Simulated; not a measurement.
# Be2C, r2SCAN: a self-consistent calculation at fixed positions

Program: an electronic-structure code (development build), plane waves with its own PAW datasets. The cell is a known structure type with other elements put in, at an estimated volume. It was generated, and needn't be a real material.

## Input

Lengths are in Å, energies in eV and positions fractional. Keys for the starting density, mixing and convergence are left out.

```yaml
crystal:
  lattice:
    - [0.0, 2.372461, 2.372461]
    - [2.372461, 0.0, 2.372461]
    - [2.372461, 2.372461, 0.0]
  atoms:
    - { symbol: Be, position: [0.25, 0.25, 0.25] }
    - { symbol: Be, position: [0.75, 0.75, 0.75] }
    - { symbol: C, position: [0.0, 0.0, 0.0] }
kpoints:
  mp_grid: { grid: [7, 7, 7], shift: [0.0, 0.0, 0.0] }
magnetization:
  spin_polarized: false
scf:
  occupations: { method: fermi_dirac }
  lower_state_search: "off"
hamiltonian:
  pseudopotentials: { kind: paw }
  xc: r2scan
basis:
  ecutwfc: 500
```

## Result

- Free energy: -438.3137 eV per cell, -146.1046 eV per atom (its zero depends on the PAW datasets)
- Energy extrapolated to zero smearing: -438.3137 eV per cell
- Valence electrons: 8
- k-points at the start of the run: 20
- Spin: not polarised

Electrons near each atom are the smooth valence density's integral over a sphere (radii in Å: Be 1.31, C 1.06). The spheres may overlap, only waves up to 11 Å⁻¹ are summed, and the values aren't ionic charges.

| Atom | Electrons |
|---|---|
| Be 1 | 2.18 |
| Be 2 | 2.18 |
| C 3 | 3.81 |

Long-wave Fourier components of the smooth valence density, as its integral over the cell times exp(-iG·r), in electrons:

| h k l | d, Å | Re | Im |
|---|---|---|---|
| 1 1 1 | 2.740 | 2.22 | 0.00 |
| 0 0 1 | 2.740 | 2.22 | 0.00 |
| 0 1 0 | 2.740 | 2.22 | 0.00 |
| 1 0 0 | 2.740 | 2.22 | 0.00 |
| 0 1 1 | 2.373 | 1.31 | 0.00 |
| 1 0 1 | 2.373 | 1.31 | 0.00 |
| 1 1 0 | 2.373 | 1.31 | 0.00 |
| 1 2 1 | 1.678 | 0.52 | 0.00 |
| 2 1 1 | 1.678 | 0.52 | 0.00 |
| 0 1 -1 | 1.678 | 0.52 | 0.00 |
| 1 0 -1 | 1.678 | 0.52 | 0.00 |
| 1 1 2 | 1.678 | 0.52 | 0.00 |
| 1 -1 0 | 1.678 | 0.52 | 0.00 |
| 0 1 2 | 1.431 | 0.25 | 0.00 |

This state isn't known to be the ground state.
